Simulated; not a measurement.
# SbTh, PBE: a self-consistent calculation at fixed positions

Program: an electronic-structure code (development build), plane waves with its own PAW datasets. The cell is a known structure type with other elements put in, then strained and with its atoms displaced. It was generated, and needn't be a real material.

## Input

Lengths are in Å, energies in eV and positions fractional. Keys for the starting density, mixing and convergence are left out.

```yaml
crystal:
  lattice:
    - [-0.003534, 3.299981, 3.280416]
    - [3.319647, -0.015744, 3.292626]
    - [3.32165, 3.314194, -0.017748]
  atoms:
    - { symbol: Sb, position: [0.001425, 0.00669, 0.002284] }
    - { symbol: Th, position: [0.244901, 0.227361, 0.256384] }
kpoints:
  mp_grid: { grid: [5, 5, 5], shift: [0.5, 0.0, 0.0] }
magnetization:
  spin_polarized: false
scf:
  occupations: { method: fermi_dirac }
  lower_state_search: "off"
hamiltonian:
  pseudopotentials: { kind: paw }
  xc: pbe
basis:
  ecutwfc: 420
```

## Result

- Free energy: -19717.5466 eV per cell, -9858.7733 eV per atom (its zero depends on the PAW datasets)
- Energy extrapolated to zero smearing: -19717.5169 eV per cell
- Valence electrons: 27
- k-points at the start of the run: 63
- Spin: not polarised

Electrons near each atom are the smooth valence density's integral over a sphere (radii in Å: Sb 1.40, Th 1.40). The spheres may overlap, only waves up to 11 Å⁻¹ are summed, and the values aren't ionic charges.

| Atom | Electrons |
|---|---|
| Sb 1 | 13.59 |
| Th 2 | 8.66 |

Long-wave Fourier components of the smooth valence density, as its integral over the cell times exp(-iG·r), in electrons:

| h k l | d, Å | Re | Im |
|---|---|---|---|
| 0 0 1 | 3.836 | 10.5 | -5.83 |
| 0 1 0 | 3.833 | 11.5 | -6.08 |
| 1 0 0 | 3.814 | 10.8 | -5.73 |
| 1 1 1 | 3.809 | 9.84 | 4.85 |
| 0 1 1 | 3.322 | 5.15 | -1.02 |
| 1 0 1 | 3.315 | 5.13 | -0.19 |
| 1 1 0 | 3.295 | 5.19 | -1.29 |
| 0 1 -1 | 2.348 | 9.10 | 0.18 |
| 1 -1 0 | 2.347 | 9.12 | 0.01 |
| 1 1 2 | 2.346 | 8.99 | -0.37 |
| 1 0 -1 | 2.342 | 9.06 | 0.19 |
| 1 2 1 | 2.338 | 8.91 | -0.20 |
| 2 1 1 | 2.326 | 8.88 | -0.19 |
| 0 1 2 | 2.004 | 5.65 | 0.60 |

This state isn't known to be the ground state.
